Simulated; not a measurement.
# S5In2Zn2, r2SCAN: a self-consistent calculation at fixed positions

Program: an electronic-structure code (development build), plane waves with its own PAW datasets. The cell is a slab in vacuum. It was generated, and needn't be a real material.

## Input

Lengths are in Å, energies in eV and positions fractional. Keys for the starting density, mixing and convergence are left out.

```yaml
crystal:
  lattice:
    - [3.748562, 0.0, 0.0]
    - [-0.141199, 15.197309, 0.0]
    - [0.0, 0.0, 19.47813876]
  atoms:
    - { symbol: S, position: [0.79188, 0.825713, 0.49183236] }
    - { symbol: S, position: [0.823925, 0.419933, 0.53382627] }
    - { symbol: S, position: [0.798238, 0.235873, 0.43638666] }
    - { symbol: S, position: [0.311065, 0.026388, 0.52472582] }
    - { symbol: S, position: [0.291965, 0.629018, 0.56361334] }
    - { symbol: In, position: [0.34355, 0.327869, 0.48973258] }
    - { symbol: In, position: [0.325533, 0.779376, 0.54167823] }
    - { symbol: Zn, position: [0.836277, 0.0737, 0.45485196] }
    - { symbol: Zn, position: [0.782925, 0.572927, 0.52662701] }
kpoints:
  mp_grid: { grid: [5, 2, 1], shift: [0.5, 0.5, 0.0] }
magnetization:
  spin_polarized: false
scf:
  occupations: { method: fermi_dirac }
  lower_state_search: "off"
hamiltonian:
  pseudopotentials: { kind: paw }
  xc: r2scan
efield:
  axis: 3
  dipole_correction: true
basis:
  ecutwfc: 500
```

## Result

- Free energy: -22405.4952 eV per cell, -2489.4995 eV per atom (its zero depends on the PAW datasets)
- Energy extrapolated to zero smearing: -22405.4761 eV per cell
- Valence electrons: 80
- k-points at the start of the run: 5
- Spin: not polarised

Electrons near each atom are the smooth valence density's integral over a sphere (radii in Å: S 1.32, In 1.40, Zn 1.40). The spheres may overlap, only waves up to 11 Å⁻¹ are summed, and the values aren't ionic charges.

| Atom | Electrons |
|---|---|
| S 1 | 5.56 |
| S 2 | 5.38 |
| S 3 | 5.28 |
| S 4 | 5.17 |
| S 5 | 5.58 |
| In 6 | 11.41 |
| In 7 | 11.85 |
| Zn 8 | 11.02 |
| Zn 9 | 11.50 |

Long-wave Fourier components of the smooth valence density, as its integral over the cell times exp(-iG·r), in electrons:

| h k l | d, Å | Re | Im |
|---|---|---|---|
| 0 0 1 | 19.478 | -76.5 | 3.00 |
| 0 1 0 | 15.197 | -3.63 | 0.90 |
| 0 1 1 | 11.982 | -5.39 | -6.58 |
| 0 1 -1 | 11.982 | 12.5 | 4.85 |
| 0 0 2 | 9.739 | 66.8 | -5.58 |
| 0 1 2 | 8.200 | 12.8 | 11.2 |
| 0 1 -2 | 8.200 | -19.7 | -9.75 |
| 0 2 0 | 7.599 | -4.39 | -3.13 |
| 0 2 1 | 7.079 | 3.83 | 3.04 |
| 0 2 -1 | 7.079 | 4.04 | 1.86 |
| 0 0 3 | 6.493 | -53.1 | 7.41 |
| 0 2 2 | 5.991 | -2.42 | -1.47 |
| 0 2 -2 | 5.991 | -3.07 | 0.23 |
| 0 1 3 | 5.971 | -17.3 | -14.1 |

This state isn't known to be the ground state.
